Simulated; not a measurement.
# Ir4Mn12N4, PBE: a self-consistent calculation at fixed positions

Program: an electronic-structure code (development build), plane waves with its own PAW datasets. The cell is a slab in vacuum. It was generated, and needn't be a real material.

## Input

Lengths are in Å, energies in eV and positions fractional. Keys for the starting density, mixing and convergence are left out.

```yaml
crystal:
  lattice:
    - [5.420574, 0.0, 0.0]
    - [-0.038766, -3.916879, 0.0]
    - [0.0, 0.0, 19.955957]
  atoms:
    - { symbol: Ir, position: [0.127519, 0.969071, 0.034452] }
    - { symbol: Ir, position: [0.625931, 0.986986, 0.175077] }
    - { symbol: Ir, position: [0.126065, 0.931846, 0.313394] }
    - { symbol: Ir, position: [0.639674, 0.93481, 0.46555] }
    - { symbol: Mn, position: [0.860519, 0.504043, 0.10823] }
    - { symbol: Mn, position: [0.367888, 0.490571, 0.245873] }
    - { symbol: Mn, position: [0.869651, 0.471207, 0.394675] }
    - { symbol: Mn, position: [0.383852, 0.442173, 0.526777] }
    - { symbol: Mn, position: [0.605499, 0.994202, 0.040302] }
    - { symbol: Mn, position: [0.095976, 0.001509, 0.178399] }
    - { symbol: Mn, position: [0.583491, 0.95255, 0.313099] }
    - { symbol: Mn, position: [0.155039, 0.942804, 0.457545] }
    - { symbol: Mn, position: [0.364796, 0.500158, 0.101974] }
    - { symbol: Mn, position: [0.852682, 0.484747, 0.243913] }
    - { symbol: Mn, position: [0.397522, 0.478702, 0.38876] }
    - { symbol: Mn, position: [0.877124, 0.440196, 0.532518] }
    - { symbol: "N", position: [0.629006, 0.508788, 0.034503] }
    - { symbol: "N", position: [0.115921, 0.465017, 0.187066] }
    - { symbol: "N", position: [0.641719, 0.454744, 0.321534] }
    - { symbol: "N", position: [0.130484, 0.448522, 0.464272] }
kpoints:
  mp_grid: { grid: [4, 5, 1], shift: [0.0, 0.5, 0.0] }
magnetization:
  spin_polarized: false
scf:
  occupations: { method: fermi_dirac }
  lower_state_search: "off"
hamiltonian:
  pseudopotentials: { kind: paw }
  xc: pbe
basis:
  ecutwfc: 420
```

## Result

- Free energy: -96055.2185 eV per cell, -4802.7609 eV per atom (its zero depends on the PAW datasets)
- Energy extrapolated to zero smearing: -96054.6045 eV per cell
- Valence electrons: 268
- k-points at the start of the run: 11
- Spin: not polarised

Electrons near each atom are the smooth valence density's integral over a sphere (radii in Å: Ir 1.40, Mn 1.40, N 1.02). The spheres may overlap, only waves up to 11 Å⁻¹ are summed, and the values aren't ionic charges.

| Atom | Electrons |
|---|---|
| Ir 1 | 15.65 |
| Ir 2 | 15.91 |
| Ir 3 | 15.86 |
| Ir 4 | 15.83 |
| Mn 5 | 14.88 |
| Mn 6 | 15.17 |
| Mn 7 | 14.95 |
| Mn 8 | 14.65 |
| Mn 9 | 14.81 |
| Mn 10 | 15.09 |
| Mn 11 | 14.98 |
| Mn 12 | 14.91 |
| Mn 13 | 14.76 |
| Mn 14 | 15.31 |
| Mn 15 | 14.98 |
| Mn 16 | 14.45 |
| N 17 | 4.86 |
| N 18 | 5.22 |
| N 19 | 5.12 |
| N 20 | 5.12 |

Long-wave Fourier components of the smooth valence density, as its integral over the cell times exp(-iG·r), in electrons:

| h k l | d, Å | Re | Im |
|---|---|---|---|
| 0 0 1 | 19.956 | -26.2 | -145 |
| 0 0 2 | 9.978 | 28.0 | -13.8 |
| 0 0 3 | 6.652 | -25.4 | -32.3 |
| 1 0 0 | 5.420 | -5.49 | 0.67 |
| 1 0 1 | 5.231 | 0.08 | 5.05 |
| 1 0 -1 | 5.231 | -0.69 | -0.46 |
| 0 0 4 | 4.989 | 26.3 | -16.5 |
| 1 0 2 | 4.763 | 0.81 | -5.52 |
| 1 0 -2 | 4.763 | -5.57 | 3.77 |
| 1 0 3 | 4.202 | -12.3 | 4.11 |
| 1 0 -3 | 4.202 | -11.6 | -2.06 |
| 0 0 5 | 3.991 | -13.9 | -16.6 |
| 0 1 0 | 3.917 | -15.3 | 4.70 |
| 0 1 1 | 3.844 | 30.5 | 8.30 |

This state isn't known to be the ground state.
